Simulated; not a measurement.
# B2Ag2Sr, r2SCAN: a self-consistent calculation at fixed positions

Program: an electronic-structure code (development build), plane waves with its own PAW datasets. The cell is a known structure type with other elements put in, at an estimated volume. It was generated, and needn't be a real material.

## Input

Lengths are in Å, energies in eV and positions fractional. Keys for the starting density, mixing and convergence are left out.

```yaml
crystal:
  lattice:
    - [0.0, 4.11801, 0.0]
    - [4.11801, 0.0, 0.0]
    - [2.059005, 2.059005, -4.926569]
  atoms:
    - { symbol: B, position: [0.389, 0.389, 0.222] }
    - { symbol: B, position: [0.611, 0.611, 0.778] }
    - { symbol: Ag, position: [0.75, 0.25, 0.5] }
    - { symbol: Ag, position: [0.25, 0.75, 0.5] }
    - { symbol: Sr, position: [0.0, 0.0, 0.0] }
kpoints:
  mp_grid: { grid: [5, 5, 4], shift: [0.0, 0.0, 0.5] }
magnetization:
  spin_polarized: false
scf:
  occupations: { method: fermi_dirac }
  lower_state_search: "off"
hamiltonian:
  pseudopotentials: { kind: paw }
  xc: r2scan
basis:
  ecutwfc: 500
```

## Result

- Free energy: -19073.7885 eV per cell, -3814.7577 eV per atom (its zero depends on the PAW datasets)
- Energy extrapolated to zero smearing: -19073.7433 eV per cell
- Valence electrons: 54
- k-points at the start of the run: 30
- Spin: not polarised

Electrons near each atom are the smooth valence density's integral over a sphere (radii in Å: B 1.15, Ag 1.40, Sr 1.40). The spheres may overlap, only waves up to 11 Å⁻¹ are summed, and the values aren't ionic charges.

| Atom | Electrons |
|---|---|
| B 1 | 2.39 |
| B 2 | 2.39 |
| Ag 3 | 18.21 |
| Ag 4 | 18.21 |
| Sr 5 | 8.10 |

Long-wave Fourier components of the smooth valence density, as its integral over the cell times exp(-iG·r), in electrons:

| h k l | d, Å | Re | Im |
|---|---|---|---|
| 0 0 1 | 4.927 | -24.3 | 0.00 |
| 0 1 0 | 3.800 | 3.08 | 0.00 |
| 0 1 1 | 3.800 | 3.09 | 0.00 |
| 1 0 0 | 3.800 | 3.08 | 0.00 |
| 1 0 1 | 3.800 | 3.09 | 0.00 |
| 1 1 1 | 2.912 | -17.8 | 0.00 |
| 1 -1 0 | 2.912 | -17.8 | 0.00 |
| 0 1 2 | 2.568 | 4.68 | 0.00 |
| 0 1 -1 | 2.568 | 4.68 | 0.00 |
| 1 0 2 | 2.568 | 4.68 | 0.00 |
| 1 0 -1 | 2.568 | 4.68 | 0.00 |
| 1 1 0 | 2.507 | 25.6 | 0.00 |
| 1 1 2 | 2.507 | 25.6 | 0.00 |
| 1 -1 1 | 2.507 | 25.6 | 0.00 |

This state isn't known to be the ground state.
